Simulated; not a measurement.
# Mo2Pd4Si6Au, a composed functional: a self-consistent calculation at fixed positions

Program: an electronic-structure code (development build), plane waves with its own PAW datasets. The cell is a crystal's, with a point defect. It was generated, and needn't be a real material.

## Input

Lengths are in Å, energies in eV and positions fractional. Keys for the starting density, mixing and convergence are left out.

```yaml
crystal:
  lattice:
    - [3.548953, 0.082766, 0.065599]
    - [0.21737, 9.105819, 0.041475]
    - [0.103217, 0.024848, 5.539954]
  atoms:
    - { symbol: Mo, position: [0.925978, 0.602827, 0.988021] }
    - { symbol: Mo, position: [0.977779, 0.399797, 0.486136] }
    - { symbol: Pd, position: [0.493062, 0.047383, 0.966555] }
    - { symbol: Pd, position: [0.51344, 0.956282, 0.495908] }
    - { symbol: Pd, position: [0.013219, 0.286338, 0.025384] }
    - { symbol: Pd, position: [0.015793, 0.732639, 0.499869] }
    - { symbol: Si, position: [0.482492, 0.230722, 0.685859] }
    - { symbol: Si, position: [0.517574, 0.761857, 0.207444] }
    - { symbol: Si, position: [0.497263, 0.46444, 0.188681] }
    - { symbol: Si, position: [0.520934, 0.560413, 0.684891] }
    - { symbol: Si, position: [0.028046, 0.119808, 0.347828] }
    - { symbol: Si, position: [0.005706, 0.84431, 0.843894] }
    - { symbol: Au, position: [0.910161, 0.934185, 0.171095] }
kpoints:
  mp_grid: { grid: [5, 2, 3], shift: [0.0, 0.0, 0.5] }
magnetization:
  spin_polarized: false
scf:
  occupations: { method: fermi_dirac, width: 0.044 }
  lower_state_search: "off"
hamiltonian:
  pseudopotentials: { kind: paw }
  xc: { exchange: r2scan, correlation: pbesol }
basis:
  ecutwfc: 500
```

## Result

- Free energy: -54943.0453 eV per cell, -4226.3881 eV per atom (its zero depends on the PAW datasets)
- Energy extrapolated to zero smearing: -54943.0335 eV per cell
- Valence electrons: 143
- k-points at the start of the run: 16
- Spin: not polarised

Electrons near each atom are the smooth valence density's integral over a sphere (radii in Å: Mo 1.40, Pd 1.40, Si 1.40, Au 1.40). The spheres may overlap, only waves up to 11 Å⁻¹ are summed, and the values aren't ionic charges.

| Atom | Electrons |
|---|---|
| Mo 1 | 13.30 |
| Mo 2 | 12.92 |
| Pd 3 | 18.24 |
| Pd 4 | 18.03 |
| Pd 5 | 17.62 |
| Pd 6 | 17.96 |
| Si 7 | 3.65 |
| Si 8 | 4.50 |
| Si 9 | 3.94 |
| Si 10 | 3.84 |
| Si 11 | 4.49 |
| Si 12 | 4.80 |
| Au 13 | 19.72 |

Long-wave Fourier components of the smooth valence density, as its integral over the cell times exp(-iG·r), in electrons:

| h k l | d, Å | Re | Im |
|---|---|---|---|
| 0 1 0 | 9.098 | 21.0 | 8.30 |
| 0 0 1 | 5.537 | 6.79 | -14.1 |
| 0 1 1 | 4.746 | 7.62 | -27.9 |
| 0 1 -1 | 4.714 | 1.06 | -9.54 |
| 0 2 0 | 4.549 | 12.1 | 12.8 |
| 1 0 0 | 3.544 | 25.1 | 10.6 |
| 0 2 1 | 3.528 | 16.8 | -20.3 |
| 0 2 -1 | 3.502 | -7.80 | -10.7 |
| 1 1 0 | 3.356 | -32.7 | 7.05 |
| 1 -1 0 | 3.251 | -21.9 | -1.87 |
| 1 0 1 | 3.036 | 9.60 | -8.43 |
| 0 3 0 | 3.033 | 32.0 | 8.06 |
| 1 0 -1 | 2.936 | -1.03 | 16.7 |
| 1 1 1 | 2.919 | 0.87 | -12.8 |

This state isn't known to be the ground state.
